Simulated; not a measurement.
# BaB2O5Cu, r2SCAN: a self-consistent calculation at fixed positions

Program: an electronic-structure code (development build), plane waves with its own PAW datasets. The cell matches entry 1510883 of the Crystallography Open Database, at 0.971 times its volume per atom.

## Input

Lengths are in Å, energies in eV and positions fractional. Keys for the starting density, mixing and convergence are left out.

```yaml
crystal:
  lattice:
    - [3.210876, 4.537807, 0.0]
    - [3.210876, -4.537807, 0.0]
    - [0.420588, 0.0, -3.909713]
  atoms:
    - { symbol: Ba, position: [0.0, 0.0, 0.0] }
    - { symbol: B, position: [0.4879, 0.8705, 0.6] }
    - { symbol: B, position: [0.1295, 0.5121, 0.4] }
    - { symbol: O, position: [0.238, 0.762, 0.5] }
    - { symbol: O, position: [0.5411, 0.0853, 0.757] }
    - { symbol: O, position: [0.9147, 0.4589, 0.243] }
    - { symbol: O, position: [0.6666, 0.7608, 0.535] }
    - { symbol: O, position: [0.2392, 0.3334, 0.465] }
    - { symbol: Cu, position: [0.5898, 0.4102, 0.5] }
kpoints:
  mp_grid: { grid: [4, 4, 5], shift: [0.0, 0.0, 0.5] }
magnetization:
  spin_polarized: false
scf:
  occupations: { method: fermi_dirac, width: 0.1369 }
  lower_state_search: "off"
hamiltonian:
  pseudopotentials: { kind: paw }
  xc: r2scan
basis:
  ecutwfc: 500
```

## Result

- Free energy: -15759.9822 eV per cell, -1751.1091 eV per atom (its zero depends on the PAW datasets)
- Energy extrapolated to zero smearing: -15759.8919 eV per cell
- Valence electrons: 65
- k-points at the start of the run: 27
- Spin: not polarised

Electrons near each atom are the smooth valence density's integral over a sphere (radii in Å: Ba 1.40, B 1.15, O 0.95, Cu 1.40). The spheres may overlap, only waves up to 11 Å⁻¹ are summed, and the values aren't ionic charges.

| Atom | Electrons |
|---|---|
| Ba 1 | 7.37 |
| B 2 | 5.55 |
| B 3 | 5.55 |
| O 4 | 6.04 |
| O 5 | 5.92 |
| O 6 | 5.92 |
| O 7 | 5.95 |
| O 8 | 5.95 |
| Cu 9 | 19.28 |

Long-wave Fourier components of the smooth valence density, as its integral over the cell times exp(-iG·r), in electrons:

| h k l | d, Å | Re | Im |
|---|---|---|---|
| 0 1 0 | 5.222 | -11.0 | -5.52 |
| 1 0 0 | 5.222 | -11.0 | 5.52 |
| 1 -1 0 | 4.538 | 3.49 | -10.3 |
| 0 0 1 | 3.910 | -28.2 | 0.00 |
| 0 1 1 | 3.270 | 17.4 | 12.3 |
| 1 0 1 | 3.270 | 17.4 | -12.3 |
| 1 1 0 | 3.192 | 6.66 | 0.00 |
| 0 1 -1 | 3.006 | 18.7 | -8.43 |
| 1 0 -1 | 3.006 | 18.7 | 8.43 |
| 1 -1 1 | 2.962 | -4.75 | 7.35 |
| 1 -1 -1 | 2.962 | -4.75 | 7.35 |
| 1 -2 0 | 2.734 | 4.38 | 13.7 |
| 2 -1 0 | 2.734 | 4.38 | 13.7 |
| 1 1 1 | 2.614 | -11.5 | 0.00 |

This state isn't known to be the ground state.
